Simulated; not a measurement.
# PrZn, PBE: a self-consistent calculation at fixed positions

Program: an electronic-structure code (development build), plane waves with its own PAW datasets. The cell is a known structure type with other elements put in, then strained and with its atoms displaced. It was generated, and needn't be a real material.

## Input

Lengths are in Å, energies in eV and positions fractional. Keys for the starting density, mixing and convergence are left out.

```yaml
crystal:
  lattice:
    - [3.652177, -0.01099, -0.027185]
    - [-0.01099, 3.647161, 0.012739]
    - [-0.027185, 0.012739, 3.611203]
  atoms:
    - { symbol: Pr, position: [0.47585, 0.45716, 0.495654], spin: 2.0 }
    - { symbol: Zn, position: [0.972308, 0.979233, 0.995133] }
kpoints:
  mp_grid: { grid: [5, 5, 5], shift: [0.0, 0.5, 0.5] }
magnetization:
  spin_polarized: true
scf:
  occupations: { method: fermi_dirac }
hamiltonian:
  pseudopotentials: { kind: paw }
  xc: pbe
basis:
  ecutwfc: 420
```

## Result

- Free energy: -10254.1753 eV per cell, -5127.0877 eV per atom (its zero depends on the PAW datasets)
- Energy extrapolated to zero smearing: -10254.0672 eV per cell
- Valence electrons: 25
- k-points at the start of the run: 63
- Spin: collinear
- Total spin moment of the cell: about 2.6 μB

Electrons near each atom are the smooth valence density's integral over a sphere (radii in Å: Pr 1.40, Zn 1.40). The spheres may overlap, only waves up to 11 Å⁻¹ are summed, and the values aren't ionic charges. The spin moments are the program's own, from other spheres that don't overlap.

| Atom | Electrons | Spin moment, μB |
|---|---|---|
| Pr 1 | 10.54 | 2.27 |
| Zn 2 | 11.22 | 0.05 |

Long-wave Fourier components of the smooth valence density, as its integral over the cell times exp(-iG·r), in electrons:

| h k l | d, Å | Re | Im |
|---|---|---|---|
| 1 0 0 | 3.652 | 2.15 | 0.54 |
| 0 1 0 | 3.647 | 2.38 | -0.69 |
| 0 0 1 | 3.611 | 2.24 | 0.09 |
| 1 -1 0 | 2.588 | 12.1 | -0.18 |
| 1 0 -1 | 2.587 | 12.0 | 1.65 |
| 0 1 1 | 2.575 | 11.8 | 2.51 |
| 1 1 0 | 2.573 | 11.3 | 4.09 |
| 0 1 -1 | 2.557 | 11.8 | 1.80 |
| 1 0 1 | 2.549 | 11.7 | 2.32 |
| 1 -1 -1 | 2.119 | 3.68 | 0.51 |
| 1 1 -1 | 2.101 | 3.65 | 0.66 |
| 1 1 1 | 2.090 | 3.59 | 0.91 |
| 1 -1 1 | 2.088 | 3.68 | 0.74 |
| 2 0 0 | 1.826 | 7.25 | 2.54 |

This state isn't known to be the ground state. An open f shell has many self-consistent states, and a run often ends in a higher one.
